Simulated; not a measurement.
# Ag2Mo2Sb2S6, PBE: a self-consistent calculation at fixed positions

Program: an electronic-structure code (development build), plane waves with its own PAW datasets. The cell is a known structure type with other elements put in, then strained and with its atoms displaced. It was generated, and needn't be a real material.

## Input

Lengths are in Å, energies in eV and positions fractional. Keys for the starting density, mixing and convergence are left out.

```yaml
crystal:
  lattice:
    - [-7.830074, -0.115978, 0.096544]
    - [-1.552216, -5.802626, 3.158606]
    - [-1.382944, 5.681763, 3.011273]
  atoms:
    - { symbol: Ag, position: [0.745844, 0.974187, 0.019404] }
    - { symbol: Ag, position: [0.252864, 0.017126, 0.989064] }
    - { symbol: Mo, position: [0.220428, 0.695149, 0.345371] }
    - { symbol: Mo, position: [0.703726, 0.355118, 0.69937] }
    - { symbol: Sb, position: [0.708349, 0.653867, 0.382665] }
    - { symbol: Sb, position: [0.230544, 0.361173, 0.668592] }
    - { symbol: S, position: [0.577127, 0.408598, 0.427215] }
    - { symbol: S, position: [0.0923, 0.440959, 0.424937] }
    - { symbol: S, position: [0.018497, 0.179436, 0.75233] }
    - { symbol: S, position: [0.515856, 0.759056, 0.195846] }
    - { symbol: S, position: [0.560532, 0.026007, 0.770779] }
    - { symbol: S, position: [0.05239, 0.778239, 0.046314] }
kpoints:
  mp_grid: { grid: [3, 4, 4], shift: [0.0, 0.0, 0.0] }
magnetization:
  spin_polarized: false
scf:
  occupations: { method: fermi_dirac }
  lower_state_search: "off"
hamiltonian:
  pseudopotentials: { kind: paw }
  xc: pbe
basis:
  ecutwfc: 420
```

## Result

- Free energy: -43469.8812 eV per cell, -3622.4901 eV per atom (its zero depends on the PAW datasets)
- Energy extrapolated to zero smearing: -43469.6492 eV per cell
- Valence electrons: 132
- k-points at the start of the run: 26
- Spin: not polarised

Electrons near each atom are the smooth valence density's integral over a sphere (radii in Å: Ag 1.40, Mo 1.40, Sb 1.40, S 1.32). The spheres may overlap, only waves up to 11 Å⁻¹ are summed, and the values aren't ionic charges.

| Atom | Electrons |
|---|---|
| Ag 1 | 18.00 |
| Ag 2 | 17.93 |
| Mo 3 | 12.29 |
| Mo 4 | 12.30 |
| Sb 5 | 13.40 |
| Sb 6 | 13.21 |
| S 7 | 5.57 |
| S 8 | 5.48 |
| S 9 | 5.30 |
| S 10 | 5.40 |
| S 11 | 5.40 |
| S 12 | 5.31 |

Long-wave Fourier components of the smooth valence density, as its integral over the cell times exp(-iG·r), in electrons:

| h k l | d, Å | Re | Im |
|---|---|---|---|
| 1 0 0 | 7.029 | -3.97 | -0.92 |
| 0 1 -1 | 5.739 | 13.3 | 1.05 |
| 1 1 0 | 5.513 | -3.98 | -2.36 |
| 0 1 0 | 5.466 | 6.49 | 3.42 |
| 0 0 1 | 5.353 | 6.25 | 2.38 |
| 1 0 1 | 5.338 | 3.99 | 1.33 |
| 1 1 -1 | 4.480 | -0.74 | 5.95 |
| 1 -1 1 | 4.412 | -0.48 | -1.17 |
| 2 1 0 | 3.706 | -7.11 | 9.30 |
| 1 -1 0 | 3.663 | 3.16 | 1.27 |
| 1 0 -1 | 3.647 | 0.96 | -2.07 |
| 2 0 1 | 3.633 | -8.88 | 9.14 |
| 2 0 0 | 3.514 | -47.1 | -27.0 |
| 1 1 1 | 3.415 | -2.28 | -0.66 |

This state isn't known to be the ground state.
